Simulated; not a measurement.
# TiCu3N, PBE +U: a self-consistent calculation at fixed positions

Program: an electronic-structure code (development build), plane waves with its own PAW datasets. The cell is a known structure type with other elements put in, at an estimated volume. It was generated, and needn't be a real material.

## Input

Lengths are in Å, energies in eV and positions fractional. Keys for the starting density, mixing and convergence are left out.

```yaml
crystal:
  lattice:
    - [3.7729992, 0.0, 0.0]
    - [0.0, 3.7729992, 0.0]
    - [0.0, 0.0, 3.7729992]
  atoms:
    - { symbol: Ti, position: [0.0, 0.0, 0.0], spin: 1, spin_axis: [-0.81956, 0.12088, 0.5601] }
    - { symbol: Cu, position: [0.0, 0.5, 0.5], spin: 1, spin_axis: [0.52244, -0.09857, -0.84696] }
    - { symbol: Cu, position: [0.5, 0.0, 0.5], spin: 1, spin_axis: [-0.03483, -0.76004, 0.64894] }
    - { symbol: Cu, position: [0.5, 0.5, 0.0], spin: 1, spin_axis: [0.42163, 0.77334, -0.47347] }
    - { symbol: "N", position: [0.5, 0.5, 0.5] }
kpoints:
  mp_grid: { grid: [5, 5, 5], shift: [0.5, 0.5, 0.5] }
magnetization:
  noncollinear: true
  spin_orbit: false
scf:
  occupations: { method: fermi_dirac }
hamiltonian:
  pseudopotentials: { kind: paw }
  xc: pbe
  hubbard:
    projectors: all-electron-ortho-atomic
    sites:
      - { species: Cu, l: d, u: 7.79, j: 0.53 }
      - { species: Ti, l: d, u: 7.38, j: 0.82 }
basis:
  ecutwfc: 420
```

## Result

- Free energy: -22749.4418 eV per cell, -4549.8884 eV per atom (its zero depends on the PAW datasets)
- Energy extrapolated to zero smearing: -22749.4192 eV per cell
- Valence electrons: 74
- k-points at the start of the run: 63
- Spin: spinor wavefunctions
- Total spin moment of the cell: about (-2.6, 0.4, 1.8) μB

Electrons near each atom are the smooth valence density's integral over a sphere (radii in Å: Ti 1.40, Cu 1.40, N 1.02). The spheres may overlap, only waves up to 11 Å⁻¹ are summed, and the values aren't ionic charges. The spin moments are the program's own, under a smooth weight round each atom that overlaps its neighbours', so an atom can show some of a neighbour's spin and they needn't add up to the total.

| Atom | Electrons | Spin moment (x, y, z), μB |
|---|---|---|
| Ti 1 | 11.19 | -1.62, 0.24, 1.10 |
| Cu 2 | 19.50 | -0.14, 0.02, 0.10 |
| Cu 3 | 19.50 | -0.14, 0.02, 0.10 |
| Cu 4 | 19.50 | -0.14, 0.02, 0.10 |
| N 5 | 5.16 | -0.12, 0.02, 0.08 |

Eigenvalues of the Hubbard occupation matrices (spin and orbital together):

- Ti 1 3d: 0.03 0.03 0.03 0.05 0.05 0.06 0.06 0.93 0.93 0.93
- Cu 2 3d: 0.91 0.91 0.99 0.99 0.99 0.99 0.99 0.99 0.99 0.99
- Cu 3 3d: 0.91 0.91 0.99 0.99 0.99 0.99 0.99 0.99 0.99 0.99
- Cu 4 3d: 0.91 0.91 0.99 0.99 0.99 0.99 0.99 0.99 0.99 0.99

Long-wave Fourier components of the smooth valence density, as its integral over the cell times exp(-iG·r), in electrons:

| h k l | d, Å | Re | Im |
|---|---|---|---|
| 0 0 1 | 3.773 | -11.1 | 0.00 |
| 0 1 0 | 3.773 | -11.1 | 0.00 |
| 1 0 0 | 3.773 | -11.1 | 0.00 |
| 0 1 1 | 2.668 | -4.00 | 0.00 |
| 0 1 -1 | 2.668 | -4.00 | 0.00 |
| 1 0 1 | 2.668 | -4.00 | 0.00 |
| 1 0 -1 | 2.668 | -4.00 | 0.00 |
| 1 1 0 | 2.668 | -4.00 | 0.00 |
| 1 -1 0 | 2.668 | -4.00 | 0.00 |
| 1 1 1 | 2.178 | 39.7 | 0.00 |
| 1 1 -1 | 2.178 | 39.7 | 0.00 |
| 1 -1 1 | 2.178 | 39.7 | 0.00 |
| 1 -1 -1 | 2.178 | 39.7 | 0.00 |
| 0 0 2 | 1.887 | 38.9 | 0.00 |

A later search on this cell and these settings reached a state 29 meV per atom lower, so the state above isn't the ground state.
